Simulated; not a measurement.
# Al3Ir5, r2SCAN: a self-consistent calculation at fixed positions

Program: an electronic-structure code (development build), plane waves with its own PAW datasets. The cell is a known structure type with other elements put in, at an estimated volume. It was generated, and needn't be a real material.

## Input

Lengths are in Å, energies in eV and positions fractional. Keys for the starting density, mixing and convergence are left out.

```yaml
crystal:
  lattice:
    - [3.83912129, 3.55660099, 0.0]
    - [3.83912129, -3.55660099, 0.0]
    - [0.0, 0.0, -3.77458623]
  atoms:
    - { symbol: Al, position: [0.25, 0.25, 0.5] }
    - { symbol: Al, position: [0.75, 0.75, 0.5] }
    - { symbol: Ir, position: [0.5, 0.0, 0.0] }
    - { symbol: Ir, position: [0.0, 0.5, 0.0] }
    - { symbol: Ir, position: [0.5, 0.5, 0.0] }
    - { symbol: Al, position: [0.0, 0.0, 0.0] }
    - { symbol: Ir, position: [0.225, 0.775, 0.5] }
    - { symbol: Ir, position: [0.775, 0.225, 0.5] }
kpoints:
  mp_grid: { grid: [4, 4, 5], shift: [0.0, 0.0, 0.5] }
magnetization:
  spin_polarized: false
scf:
  occupations: { method: gaussian, width: 0.0658 }
  lower_state_search: "off"
hamiltonian:
  pseudopotentials: { kind: paw }
  xc: r2scan
basis:
  ecutwfc: 500
```

## Result

- Free energy: -61368.9207 eV per cell, -7671.1151 eV per atom (its zero depends on the PAW datasets)
- Energy extrapolated to zero smearing: -61368.9146 eV per cell
- Valence electrons: 94
- k-points at the start of the run: 21
- Spin: not polarised

Electrons near each atom are the smooth valence density's integral over a sphere (radii in Å: Al 1.40, Ir 1.40). The spheres may overlap, only waves up to 11 Å⁻¹ are summed, and the values aren't ionic charges.

| Atom | Electrons |
|---|---|
| Al 1 | 2.89 |
| Al 2 | 2.89 |
| Ir 3 | 16.47 |
| Ir 4 | 16.47 |
| Ir 5 | 16.37 |
| Al 6 | 3.11 |
| Ir 7 | 16.46 |
| Ir 8 | 16.46 |

Long-wave Fourier components of the smooth valence density, as its integral over the cell times exp(-iG·r), in electrons:

| h k l | d, Å | Re | Im |
|---|---|---|---|
| 0 1 0 | 5.218 | -7.85 | 0.00 |
| 1 0 0 | 5.218 | -7.85 | 0.00 |
| 1 1 0 | 3.839 | 11.0 | 0.00 |
| 0 0 1 | 3.775 | 10.9 | 0.00 |
| 1 -1 0 | 3.557 | -30.7 | 0.00 |
| 0 1 1 | 3.058 | -12.8 | 0.00 |
| 0 1 -1 | 3.058 | -12.8 | 0.00 |
| 1 0 1 | 3.058 | -12.8 | 0.00 |
| 1 0 -1 | 3.058 | -12.8 | 0.00 |
| 1 1 1 | 2.692 | -25.8 | 0.00 |
| 1 1 -1 | 2.692 | -25.8 | 0.00 |
| 0 2 0 | 2.609 | 9.23 | 0.00 |
| 2 0 0 | 2.609 | 9.23 | 0.00 |
| 1 -1 1 | 2.588 | 7.41 | 0.00 |

This state isn't known to be the ground state.
